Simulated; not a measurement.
# BaTiO3, a composed functional: a self-consistent calculation at fixed positions

Program: an electronic-structure code (development build), plane waves with its own PAW datasets. The cell matches entry 1542140 of the Crystallography Open Database, at 0.990 times its volume per atom.

## Input

Lengths are in Å, energies in eV and positions fractional. Keys for the starting density, mixing and convergence are left out.

```yaml
crystal:
  lattice:
    - [3.9821171, 0.0, 0.0]
    - [0.0, 3.9821171, 0.0]
    - [0.0, 0.0, 3.9821171]
  atoms:
    - { symbol: Ba, position: [0.0, 0.0, 0.0] }
    - { symbol: Ti, position: [0.5, 0.5, 0.5] }
    - { symbol: O, position: [0.0, 0.5, 0.5] }
    - { symbol: O, position: [0.5, 0.0, 0.5] }
    - { symbol: O, position: [0.5, 0.5, 0.0] }
kpoints:
  mp_grid: { grid: [5, 5, 5], shift: [0.5, 0.5, 0.5] }
magnetization:
  spin_polarized: false
scf:
  occupations: { method: fermi_dirac }
  lower_state_search: "off"
hamiltonian:
  pseudopotentials: { kind: paw }
  xc: { exchange: slater, correlation: pbe }
basis:
  ecutwfc: 420
```

## Result

- Free energy: -9794.1107 eV per cell, -1958.8221 eV per atom (its zero depends on the PAW datasets)
- Energy extrapolated to zero smearing: -9794.1107 eV per cell
- Valence electrons: 40
- k-points at the start of the run: 10
- Spin: not polarised

Electrons near each atom are the smooth valence density's integral over a sphere (radii in Å: Ba 1.40, Ti 1.40, O 0.95). The spheres may overlap, only waves up to 11 Å⁻¹ are summed, and the values aren't ionic charges.

| Atom | Electrons |
|---|---|
| Ba 1 | 7.43 |
| Ti 2 | 11.83 |
| O 3 | 5.63 |
| O 4 | 5.63 |
| O 5 | 5.63 |

Long-wave Fourier components of the smooth valence density, as its integral over the cell times exp(-iG·r), in electrons:

| h k l | d, Å | Re | Im |
|---|---|---|---|
| 0 0 1 | 3.982 | -8.48 | 0.00 |
| 0 1 0 | 3.982 | -8.48 | 0.00 |
| 1 0 0 | 3.982 | -8.48 | 0.00 |
| 0 1 1 | 2.816 | 5.52 | 0.00 |
| 0 1 -1 | 2.816 | 5.52 | 0.00 |
| 1 0 1 | 2.816 | 5.52 | 0.00 |
| 1 0 -1 | 2.816 | 5.52 | 0.00 |
| 1 1 0 | 2.816 | 5.52 | 0.00 |
| 1 -1 0 | 2.816 | 5.52 | 0.00 |
| 1 1 1 | 2.299 | 6.78 | 0.00 |
| 1 1 -1 | 2.299 | 6.78 | 0.00 |
| 1 -1 1 | 2.299 | 6.78 | 0.00 |
| 1 -1 -1 | 2.299 | 6.78 | 0.00 |
| 0 0 2 | 1.991 | 14.5 | 0.00 |

This state isn't known to be the ground state.
